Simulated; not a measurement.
# Sr2FeO4, PBEsol with spin-orbit coupling: a self-consistent calculation at fixed positions

Program: an electronic-structure code (development build), plane waves with its own PAW datasets. The cell is a known structure type with other elements put in, at an estimated volume. It was generated, and needn't be a real material.

## Input

Lengths are in Å, energies in eV and positions fractional. Keys for the starting density, mixing and convergence are left out.

```yaml
crystal:
  lattice:
    - [0.0, 3.80165095, 0.0]
    - [3.80165095, 0.0, 0.0]
    - [1.90082597, 1.90082597, -6.23722175]
  atoms:
    - { symbol: Sr, position: [0.3538, 0.3538, 0.2924] }
    - { symbol: Sr, position: [0.6462, 0.6462, 0.7076] }
    - { symbol: Fe, position: [0.0, 0.0, 0.0], spin: 4, spin_axis: [0.27987, 0.27987, -0.91834] }
    - { symbol: O, position: [0.5, 0.0, 0.0] }
    - { symbol: O, position: [0.0, 0.5, 0.0] }
    - { symbol: O, position: [0.163, 0.163, 0.674] }
    - { symbol: O, position: [0.837, 0.837, 0.326] }
kpoints:
  mp_grid: { grid: [5, 5, 3], shift: [0.0, 0.0, 0.5] }
magnetization:
  noncollinear: true
  spin_orbit: true
scf:
  occupations: { method: methfessel_paxton, width: 0.2949 }
hamiltonian:
  pseudopotentials: { kind: paw_fr }
  xc: pbesol
basis:
  ecutwfc: 420
```

## Result

- Free energy: -13684.0740 eV per cell, -1954.8677 eV per atom (its zero depends on the PAW datasets)
- Energy extrapolated to zero smearing: -13684.0703 eV per cell
- Valence electrons: 60
- k-points at the start of the run: 24
- Spin: spinor wavefunctions
- Total spin moment of the cell: about (0.1, 0.1, -2.8) μB

Electrons near each atom are the smooth valence density's integral over a sphere (radii in Å: Sr 1.40, Fe 1.40, O 0.95). The spheres may overlap, only waves up to 11 Å⁻¹ are summed, and the values aren't ionic charges. The spin moments are the program's own, under a smooth weight round each atom that overlaps its neighbours', so an atom can show some of a neighbour's spin and they needn't add up to the total.

| Atom | Electrons | Spin moment (x, y, z), μB |
|---|---|---|
| Sr 1 | 8.15 | 0.00, 0.00, -0.01 |
| Sr 2 | 8.15 | 0.00, 0.00, -0.01 |
| Fe 3 | 16.63 | 0.12, 0.12, -2.29 |
| O 4 | 5.68 | 0.02, 0.02, -0.37 |
| O 5 | 5.68 | 0.02, 0.02, -0.37 |
| O 6 | 5.59 | 0.00, 0.00, -0.09 |
| O 7 | 5.59 | 0.00, 0.00, -0.09 |

Long-wave Fourier components of the smooth valence density, as its integral over the cell times exp(-iG·r), in electrons:

| h k l | d, Å | Re | Im |
|---|---|---|---|
| 0 0 1 | 6.237 | 16.3 | 0.00 |
| 0 1 1 | 3.636 | 10.6 | 0.00 |
| 1 0 1 | 3.636 | 10.6 | 0.00 |
| 0 1 0 | 3.636 | 10.6 | 0.00 |
| 1 0 0 | 3.636 | 10.6 | 0.00 |
| 0 0 2 | 3.119 | 6.77 | 0.00 |
| 0 1 2 | 2.806 | 10.1 | 0.00 |
| 1 0 2 | 2.806 | 10.1 | 0.00 |
| 0 1 -1 | 2.806 | 10.1 | 0.00 |
| 1 0 -1 | 2.806 | 10.1 | 0.00 |
| 1 -1 0 | 2.688 | 18.6 | 0.00 |
| 1 1 1 | 2.688 | 18.6 | 0.00 |
| 1 1 2 | 2.469 | -3.22 | 0.00 |
| 1 -1 1 | 2.469 | -3.22 | 0.00 |

This state isn't known to be the ground state.
